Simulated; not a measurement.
# NbNi3, a composed functional: a self-consistent calculation at fixed positions

Program: an electronic-structure code (development build), plane waves with its own PAW datasets. The cell is strained, with displaced atoms. It was generated, and needn't be a real material.

## Input

Lengths are in Å, energies in eV and positions fractional. Keys for the starting density, mixing and convergence are left out.

```yaml
crystal:
  lattice:
    - [0.014558, 3.695353, -0.015375]
    - [3.647183, 0.014558, 0.02094]
    - [1.809439, 1.870691, -3.791206]
  atoms:
    - { symbol: Nb, position: [0.991525, 0.993303, 0.003602] }
    - { symbol: Ni, position: [0.524132, 0.533485, 0.018273] }
    - { symbol: Ni, position: [0.724482, 0.270392, 0.464921] }
    - { symbol: Ni, position: [0.252639, 0.725574, 0.515646] }
kpoints:
  mp_grid: { grid: [5, 5, 5], shift: [0.0, 0.5, 0.5] }
magnetization:
  spin_polarized: false
scf:
  occupations: { method: fermi_dirac }
  lower_state_search: "off"
hamiltonian:
  pseudopotentials: { kind: paw }
  xc:
    exchange: { pbe: { weight: 1.0, kappa: 0.523, mu: 0.1005 } }
    correlation: lda
basis:
  ecutwfc: 420
```

## Result

- Free energy: -21973.2356 eV per cell, -5493.3089 eV per atom (its zero depends on the PAW datasets)
- Energy extrapolated to zero smearing: -21973.2025 eV per cell
- Valence electrons: 67
- k-points at the start of the run: 63
- Spin: not polarised

Electrons near each atom are the smooth valence density's integral over a sphere (radii in Å: Nb 1.40, Ni 1.38). The spheres may overlap, only waves up to 11 Å⁻¹ are summed, and the values aren't ionic charges.

| Atom | Electrons |
|---|---|
| Nb 1 | 11.52 |
| Ni 2 | 18.00 |
| Ni 3 | 17.95 |
| Ni 4 | 17.90 |

Long-wave Fourier components of the smooth valence density, as the integral over the cell of the density times exp(-iG·r), in electrons:

| h k l | d, Å | Re | Im |
|---|---|---|---|
| 0 0 1 | 3.794 | -6.24 | -3.73 |
| 1 0 1 | 3.333 | 0.73 | 4.96 |
| 1 0 0 | 3.311 | -9.12 | 2.40 |
| 0 1 0 | 3.302 | -10.5 | 3.28 |
| 0 1 1 | 3.272 | -6.57 | 4.66 |
| 1 1 1 | 2.606 | -7.97 | -9.07 |
| 1 -1 0 | 2.585 | -6.28 | -0.65 |
| 1 -1 1 | 2.150 | 35.6 | 1.80 |
| 1 1 0 | 2.150 | 36.6 | -1.67 |
| 1 1 2 | 2.146 | 34.3 | -1.59 |
| 1 -1 -1 | 2.123 | 36.8 | 1.99 |
| 1 0 2 | 2.095 | -14.5 | 2.43 |
| 0 1 -1 | 2.090 | -0.35 | 1.02 |
| 1 0 -1 | 2.079 | -8.36 | 0.72 |

This state isn't known to be the ground state. Spin polarisation was switched off, and a magnetic state may lie much lower.
